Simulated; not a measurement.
# Se6Si2, PBE: a self-consistent calculation at fixed positions

Program: an electronic-structure code (development build), plane waves with its own PAW datasets. The cell is a known structure type with other elements put in, then strained and with its atoms displaced. It was generated, and needn't be a real material.

## Input

Lengths are in Å, energies in eV and positions fractional. Keys for the starting density, mixing and convergence are left out.

```yaml
crystal:
  lattice:
    - [3.207945, 5.428414, 0.112847]
    - [3.281815, -5.471248, -0.110684]
    - [2.326857, -0.154502, -6.804846]
  atoms:
    - { symbol: Se, position: [0.741136, 0.751753, 0.742513] }
    - { symbol: Se, position: [0.246992, 0.252426, 0.260183] }
    - { symbol: Se, position: [0.431679, 0.119737, 0.76178] }
    - { symbol: Se, position: [0.873292, 0.565504, 0.230524] }
    - { symbol: Se, position: [0.586762, 0.894677, 0.232985] }
    - { symbol: Se, position: [0.105792, 0.409833, 0.766632] }
    - { symbol: Si, position: [0.449362, 0.439077, 0.659401] }
    - { symbol: Si, position: [0.554433, 0.552737, 0.340015] }
kpoints:
  mp_grid: { grid: [4, 4, 3], shift: [0.5, 0.5, 0.5] }
magnetization:
  spin_polarized: false
scf:
  occupations: { method: fermi_dirac }
  lower_state_search: "off"
hamiltonian:
  pseudopotentials: { kind: paw }
  xc: pbe
basis:
  ecutwfc: 420
```

## Result

- Free energy: -34081.5435 eV per cell, -4260.1929 eV per atom (its zero depends on the PAW datasets)
- Energy extrapolated to zero smearing: -34081.3604 eV per cell
- Valence electrons: 104
- k-points at the start of the run: 24
- Spin: not polarised

Electrons near each atom are the smooth valence density's integral over a sphere (radii in Å: Se 1.40, Si 1.40). The spheres may overlap, only waves up to 11 Å⁻¹ are summed, and the values aren't ionic charges.

| Atom | Electrons |
|---|---|
| Se 1 | 14.81 |
| Se 2 | 14.80 |
| Se 3 | 15.09 |
| Se 4 | 15.03 |
| Se 5 | 14.98 |
| Se 6 | 14.92 |
| Si 7 | 4.61 |
| Si 8 | 4.58 |

Long-wave Fourier components of the smooth valence density, as its integral over the cell times exp(-iG·r), in electrons:

| h k l | d, Å | Re | Im |
|---|---|---|---|
| 0 0 1 | 6.801 | 1.01 | 0.08 |
| 1 -1 0 | 5.446 | 13.3 | 1.43 |
| 1 0 0 | 5.351 | -9.36 | 2.81 |
| 0 1 0 | 5.348 | -8.33 | -2.98 |
| 0 1 1 | 5.000 | 6.23 | 1.02 |
| 1 0 1 | 4.869 | 7.43 | 0.24 |
| 1 -1 -1 | 4.339 | -5.06 | 0.28 |
| 1 -1 1 | 4.169 | -5.85 | 0.16 |
| 1 0 -1 | 3.755 | -2.36 | 1.31 |
| 0 1 -1 | 3.697 | -2.96 | -0.18 |
| 0 0 2 | 3.401 | -70.0 | -0.78 |
| 0 1 2 | 3.366 | 10.6 | 2.24 |
| 1 0 2 | 3.285 | 12.0 | -1.59 |
| 1 1 1 | 3.215 | -15.4 | -0.61 |

This state isn't known to be the ground state.
